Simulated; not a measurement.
# N2Sc2Cr2, a composed functional: a self-consistent calculation at fixed positions

Program: an electronic-structure code (development build), plane waves with its own PAW datasets. The cell is a known structure type with other elements put in, then strained and with its atoms displaced. It was generated, and needn't be a real material.

## Input

Lengths are in Å, energies in eV and positions fractional. Keys for the starting density, mixing and convergence are left out.

```yaml
crystal:
  lattice:
    - [3.182501, 0.067591, -0.045866]
    - [0.067591, 3.101866, 0.032631]
    - [-0.111623, 0.079412, 7.905345]
  atoms:
    - { symbol: "N", position: [0.016419, 0.568388, 0.332834] }
    - { symbol: "N", position: [0.499366, 0.923599, 0.644711] }
    - { symbol: Sc, position: [0.982089, 0.495253, 0.684295] }
    - { symbol: Sc, position: [0.508026, 0.039917, 0.332747] }
    - { symbol: Cr, position: [0.991774, 0.504701, 0.097408] }
    - { symbol: Cr, position: [0.491022, 0.935611, 0.951617] }
kpoints:
  mp_grid: { grid: [4, 4, 1], shift: [0, 0, 0] }
magnetization:
  spin_polarized: false
scf:
  occupations: { method: fermi_dirac }
hamiltonian:
  pseudopotentials: { kind: paw }
  xc:
    exchange: hjs_pbesol
    correlation: pbesol
    exx: { coeff: 0.186, omega: 0.292 }
basis:
  ecutwfc: 420
```

## Result

The hybrid ran on the mesh above. Its free energy and density were then corrected to a 6×6×3 mesh, by adding the change that a PBEsol run showed between the two meshes.

- Free energy: -11705.8684 eV per cell, -1950.9781 eV per atom (its zero depends on the PAW datasets)
- Valence electrons: 60
- k-points at the start of the run: 10
- Spin: not polarised

Electrons near each atom are the smooth valence density's integral over a sphere (radii in Å: N 1.02, Sc 1.40, Cr 1.40). The spheres may overlap, only waves up to 11 Å⁻¹ are summed, and the values aren't ionic charges.

| Atom | Electrons |
|---|---|
| N 1 | 4.98 |
| N 2 | 4.86 |
| Sc 3 | 9.85 |
| Sc 4 | 9.87 |
| Cr 5 | 13.91 |
| Cr 6 | 13.45 |

Long-wave Fourier components of the smooth valence density, as its integral over the cell times exp(-iG·r), in electrons:

| h k l | d, Å | Re | Im |
|---|---|---|---|
| 0 0 1 | 7.902 | 9.02 | -3.47 |
| 0 0 2 | 3.951 | 0.58 | -3.61 |
| 1 0 0 | 3.179 | -0.10 | 0.65 |
| 0 1 0 | 3.099 | -1.04 | 5.48 |
| 1 0 -1 | 2.980 | 0.02 | 2.25 |
| 1 0 1 | 2.920 | -0.47 | -2.90 |
| 0 1 1 | 2.906 | -2.37 | 4.75 |
| 0 1 -1 | 2.864 | 1.76 | 0.91 |
| 0 0 3 | 2.634 | 20.0 | -2.01 |
| 1 0 -2 | 2.513 | -6.70 | 14.7 |
| 0 1 2 | 2.464 | 4.71 | 17.8 |
| 1 0 2 | 2.442 | -4.34 | -15.6 |
| 0 1 -2 | 2.413 | 5.21 | -12.4 |
| 1 1 0 | 2.269 | -27.7 | -2.57 |

This state isn't known to be the ground state.
